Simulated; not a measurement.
# Gd3NIn, PBE: a self-consistent calculation at fixed positions

Program: an electronic-structure code (development build), plane waves with its own PAW datasets. The cell matches entry 1533897 of the Crystallography Open Database, at 1.000 times its volume per atom.

## Input

Lengths are in Å, energies in eV and positions fractional. Keys for the starting density, mixing and convergence are left out.

```yaml
crystal:
  lattice:
    - [4.862591, 0.0, 0.0]
    - [0.0, 4.862591, 0.0]
    - [0.0, 0.0, 4.862591]
  atoms:
    - { symbol: Gd, position: [0.5, 0.5, 0.0] }
    - { symbol: Gd, position: [0.0, 0.5, 0.5] }
    - { symbol: Gd, position: [0.5, 0.0, 0.5] }
    - { symbol: "N", position: [0.5, 0.5, 0.5] }
    - { symbol: In, position: [0.0, 0.0, 0.0] }
kpoints:
  mp_grid: { grid: [4, 4, 4], shift: [0.5, 0.5, 0.5] }
magnetization:
  spin_polarized: false
scf:
  occupations: { method: fermi_dirac }
  lower_state_search: "off"
hamiltonian:
  pseudopotentials: { kind: paw }
  xc: pbe
basis:
  ecutwfc: 420
```

## Result

- Free energy: -33962.0969 eV per cell, -6792.4194 eV per atom (its zero depends on the PAW datasets)
- Energy extrapolated to zero smearing: -33960.9295 eV per cell
- Valence electrons: 72
- k-points at the start of the run: 4
- Spin: not polarised

Electrons near each atom are the smooth valence density's integral over a sphere (radii in Å: Gd 1.40, N 1.02, In 1.40). The spheres may overlap, only waves up to 11 Å⁻¹ are summed, and the values aren't ionic charges.

| Atom | Electrons |
|---|---|
| Gd 1 | 15.93 |
| Gd 2 | 15.93 |
| Gd 3 | 15.93 |
| N 4 | 4.83 |
| In 5 | 11.54 |

Long-wave Fourier components of the smooth valence density, as its integral over the cell times exp(-iG·r), in electrons:

| h k l | d, Å | Re | Im |
|---|---|---|---|
| 0 0 1 | 4.863 | -8.23 | 0.00 |
| 0 1 0 | 4.863 | -8.23 | 0.00 |
| 1 0 0 | 4.863 | -8.23 | 0.00 |
| 0 1 1 | 3.438 | 0.64 | 0.00 |
| 0 1 -1 | 3.438 | 0.64 | 0.00 |
| 1 0 1 | 3.438 | 0.64 | 0.00 |
| 1 0 -1 | 3.438 | 0.64 | 0.00 |
| 1 1 0 | 3.438 | 0.64 | 0.00 |
| 1 -1 0 | 3.438 | 0.64 | 0.00 |
| 1 1 1 | 2.807 | 33.5 | 0.00 |
| 1 1 -1 | 2.807 | 33.5 | 0.00 |
| 1 -1 1 | 2.807 | 33.5 | 0.00 |
| 1 -1 -1 | 2.807 | 33.5 | 0.00 |
| 0 0 2 | 2.431 | 34.6 | 0.00 |

This state isn't known to be the ground state.
